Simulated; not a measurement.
# Tb2Cr2O8, a composed functional: a self-consistent calculation at fixed positions

Program: an electronic-structure code (development build), plane waves with its own PAW datasets. The cell is a known structure type with other elements put in, at an estimated volume. It was generated, and needn't be a real material.

## Input

Lengths are in Å, energies in eV and positions fractional. Keys for the starting density, mixing and convergence are left out.

```yaml
crystal:
  lattice:
    - [-3.59046404, 3.59046404, 3.15579165]
    - [3.59046404, -3.59046404, 3.15579165]
    - [3.59046404, 3.59046404, -3.15579165]
  atoms:
    - { symbol: Tb, position: [0.0, 0.0, 0.0] }
    - { symbol: Tb, position: [0.75, 0.25, 0.5] }
    - { symbol: Cr, position: [0.5, 0.5, 0.0] }
    - { symbol: Cr, position: [0.25, 0.75, 0.5] }
    - { symbol: O, position: [0.514, 0.332, 0.182] }
    - { symbol: O, position: [0.082, 0.4, 0.318] }
    - { symbol: O, position: [0.15, 0.332, 0.818] }
    - { symbol: O, position: [0.082, 0.764, 0.682] }
    - { symbol: O, position: [0.236, 0.918, 0.318] }
    - { symbol: O, position: [0.668, 0.486, 0.818] }
    - { symbol: O, position: [0.6, 0.918, 0.682] }
    - { symbol: O, position: [0.668, 0.85, 0.182] }
kpoints:
  mp_grid: { grid: [4, 4, 4], shift: [0.0, 0.0, 0.0] }
magnetization:
  spin_polarized: false
scf:
  occupations: { method: fermi_dirac }
  lower_state_search: "off"
hamiltonian:
  pseudopotentials: { kind: paw }
  xc:
    exchange: { pbe: { weight: 1.0, kappa: 1.212, mu: 0.2014 } }
    correlation: pbe
basis:
  ecutwfc: 420
```

## Result

- Free energy: -31142.4242 eV per cell, -2595.2020 eV per atom (its zero depends on the PAW datasets)
- Energy extrapolated to zero smearing: -31141.5762 eV per cell
- Valence electrons: 114
- k-points at the start of the run: 13
- Spin: not polarised

Electrons near each atom are the smooth valence density's integral over a sphere (radii in Å: Tb 1.40, Cr 1.40, O 0.95). The spheres may overlap, only waves up to 11 Å⁻¹ are summed, and the values aren't ionic charges.

| Atom | Electrons |
|---|---|
| Tb 1 | 16.88 |
| Tb 2 | 16.88 |
| Cr 3 | 16.34 |
| Cr 4 | 16.34 |
| O 5 | 5.72 |
| O 6 | 5.72 |
| O 7 | 5.72 |
| O 8 | 5.72 |
| O 9 | 5.72 |
| O 10 | 5.72 |
| O 11 | 5.72 |
| O 12 | 5.72 |

Long-wave Fourier components of the smooth valence density, as its integral over the cell times exp(-iG·r), in electrons:

| h k l | d, Å | Re | Im |
|---|---|---|---|
| 1 0 -1 | 4.741 | 1.55 | -1.55 |
| 0 1 0 | 4.741 | 1.55 | -1.55 |
| 0 1 -1 | 4.741 | 1.55 | 1.55 |
| 1 0 0 | 4.741 | 1.55 | 1.55 |
| 1 -1 1 | 3.591 | 53.2 | 0.00 |
| 1 -1 -1 | 3.591 | 53.2 | 0.00 |
| 0 1 1 | 2.862 | -4.71 | -4.71 |
| 0 1 -2 | 2.862 | -4.71 | 4.71 |
| 1 0 1 | 2.862 | -4.71 | 4.71 |
| 1 0 -2 | 2.862 | -4.71 | -4.71 |
| 1 -2 0 | 2.862 | -4.71 | 4.71 |
| 1 -2 1 | 2.862 | -4.71 | -4.71 |
| 2 -1 0 | 2.862 | -4.71 | 4.71 |
| 2 -1 -1 | 2.862 | -4.71 | -4.71 |

This state isn't known to be the ground state.
